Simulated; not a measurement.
# O4Gd2Na2, PBEsol: a self-consistent calculation at fixed positions

Program: an electronic-structure code (development build), plane waves with its own PAW datasets. The cell is strained, with displaced atoms. It was generated, and needn't be a real material.

## Input

Lengths are in Å, energies in eV and positions fractional. Keys for the starting density, mixing and convergence are left out.

```yaml
crystal:
  lattice:
    - [0.078805, 4.560183, -0.008629]
    - [4.617996, 0.078805, 0.03231]
    - [2.311939, 2.329232, -5.316586]
  atoms:
    - { symbol: O, position: [0.193507, 0.201951, 0.582464] }
    - { symbol: O, position: [0.96661, 0.486707, 0.06677] }
    - { symbol: O, position: [0.545668, 0.041046, 0.937932] }
    - { symbol: O, position: [0.778751, 0.778725, 0.421055] }
    - { symbol: Gd, position: [0.979332, 0.993741, 0.013201] }
    - { symbol: Gd, position: [0.755768, 0.256191, 0.492571] }
    - { symbol: Na, position: [0.500338, 0.491128, 0.001712] }
    - { symbol: Na, position: [0.227265, 0.755345, 0.510652] }
kpoints:
  mp_grid: { grid: [4, 4, 4], shift: [0.0, 0.0, 0.5] }
magnetization:
  spin_polarized: false
scf:
  occupations: { method: gaussian, width: 0.0473 }
  lower_state_search: "off"
hamiltonian:
  pseudopotentials: { kind: paw }
  xc: pbesol
basis:
  ecutwfc: 420
```

## Result

- Free energy: -23646.9530 eV per cell, -2955.8691 eV per atom (its zero depends on the PAW datasets)
- Energy extrapolated to zero smearing: -23646.9051 eV per cell
- Valence electrons: 78
- k-points at the start of the run: 32
- Spin: not polarised

Electrons near each atom are the smooth valence density's integral over a sphere (radii in Å: O 0.95, Gd 1.40, Na 1.40). The spheres may overlap, only waves up to 11 Å⁻¹ are summed, and the values aren't ionic charges.

| Atom | Electrons |
|---|---|
| O 1 | 5.64 |
| O 2 | 5.65 |
| O 3 | 5.63 |
| O 4 | 5.66 |
| Gd 5 | 16.13 |
| Gd 6 | 16.03 |
| Na 7 | 8.52 |
| Na 8 | 8.50 |

Long-wave Fourier components of the smooth valence density, as its integral over the cell times exp(-iG·r), in electrons:

| h k l | d, Å | Re | Im |
|---|---|---|---|
| 0 0 1 | 5.328 | 0.51 | -1.50 |
| 0 1 0 | 4.257 | 7.96 | -7.37 |
| 0 1 1 | 4.214 | 7.97 | 7.50 |
| 1 0 1 | 4.197 | 7.74 | -6.51 |
| 1 0 0 | 4.185 | 10.1 | 10.4 |
| 1 1 1 | 3.300 | -0.04 | 3.98 |
| 1 -1 0 | 3.189 | 0.07 | -0.83 |
| 0 1 -1 | 2.834 | -1.80 | -0.94 |
| 1 1 0 | 2.815 | 17.3 | 1.86 |
| 1 0 2 | 2.807 | -3.31 | -1.80 |
| 1 1 2 | 2.797 | 17.3 | 0.55 |
| 1 0 -1 | 2.796 | -4.92 | 3.19 |
| 0 1 2 | 2.796 | -0.49 | -0.08 |
| 1 -1 1 | 2.751 | 16.7 | 0.43 |

This state isn't known to be the ground state.
